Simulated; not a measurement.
# AgHg2Ti, PBE: a self-consistent calculation at fixed positions

Program: an electronic-structure code (development build), plane waves with its own PAW datasets. The cell is strained, with displaced atoms. It was generated, and needn't be a real material.

## Input

Lengths are in Å, energies in eV and positions fractional. Keys for the starting density, mixing and convergence are left out.

```yaml
crystal:
  lattice:
    - [4.093488, -0.029237, 0.007918]
    - [-0.029237, 4.32216, -0.034095]
    - [0.007746, -0.033355, 4.216867]
  atoms:
    - { symbol: Ag, position: [0.951955, 0.011098, 0.956249] }
    - { symbol: Hg, position: [0.00114, 0.502701, 0.498434] }
    - { symbol: Hg, position: [0.500031, 0.998967, 0.514007] }
    - { symbol: Ti, position: [0.52776, 0.520584, 0.028449] }
kpoints:
  mp_grid: { grid: [5, 4, 4], shift: [0.0, 0.5, 0.0] }
magnetization:
  spin_polarized: false
scf:
  occupations: { method: fermi_dirac }
  lower_state_search: "off"
hamiltonian:
  pseudopotentials: { kind: paw }
  xc: pbe
basis:
  ecutwfc: 420
```

## Result

- Free energy: -37716.3310 eV per cell, -9429.0828 eV per atom (its zero depends on the PAW datasets)
- Energy extrapolated to zero smearing: -37716.2541 eV per cell
- Valence electrons: 71
- k-points at the start of the run: 40
- Spin: not polarised

Electrons near each atom are the smooth valence density's integral over a sphere (radii in Å: Ag 1.40, Hg 1.40, Ti 1.40). The spheres may overlap, only waves up to 11 Å⁻¹ are summed, and the values aren't ionic charges.

| Atom | Electrons |
|---|---|
| Ag 1 | 18.20 |
| Hg 2 | 18.75 |
| Hg 3 | 18.75 |
| Ti 4 | 10.69 |

Long-wave Fourier components of the smooth valence density, as its integral over the cell times exp(-iG·r), in electrons:

| h k l | d, Å | Re | Im |
|---|---|---|---|
| 0 1 0 | 4.321 | 6.30 | 0.48 |
| 0 0 1 | 4.216 | -7.42 | 3.72 |
| 1 0 0 | 4.093 | 5.65 | 5.95 |
| 0 1 -1 | 3.042 | 4.74 | -6.21 |
| 0 1 1 | 2.994 | 5.51 | 5.70 |
| 1 -1 0 | 2.993 | -6.00 | 4.21 |
| 1 1 0 | 2.951 | -5.71 | 0.94 |
| 1 0 1 | 2.942 | 3.71 | 8.17 |
| 1 0 -1 | 2.932 | 5.29 | 1.62 |
| 1 -1 1 | 2.456 | 34.8 | 4.29 |
| 1 1 -1 | 2.427 | 36.5 | -0.58 |
| 1 -1 -1 | 2.425 | 36.4 | 2.62 |
| 1 1 1 | 2.409 | 34.3 | 1.35 |
| 0 2 0 | 2.161 | 31.6 | -2.83 |

This state isn't known to be the ground state.
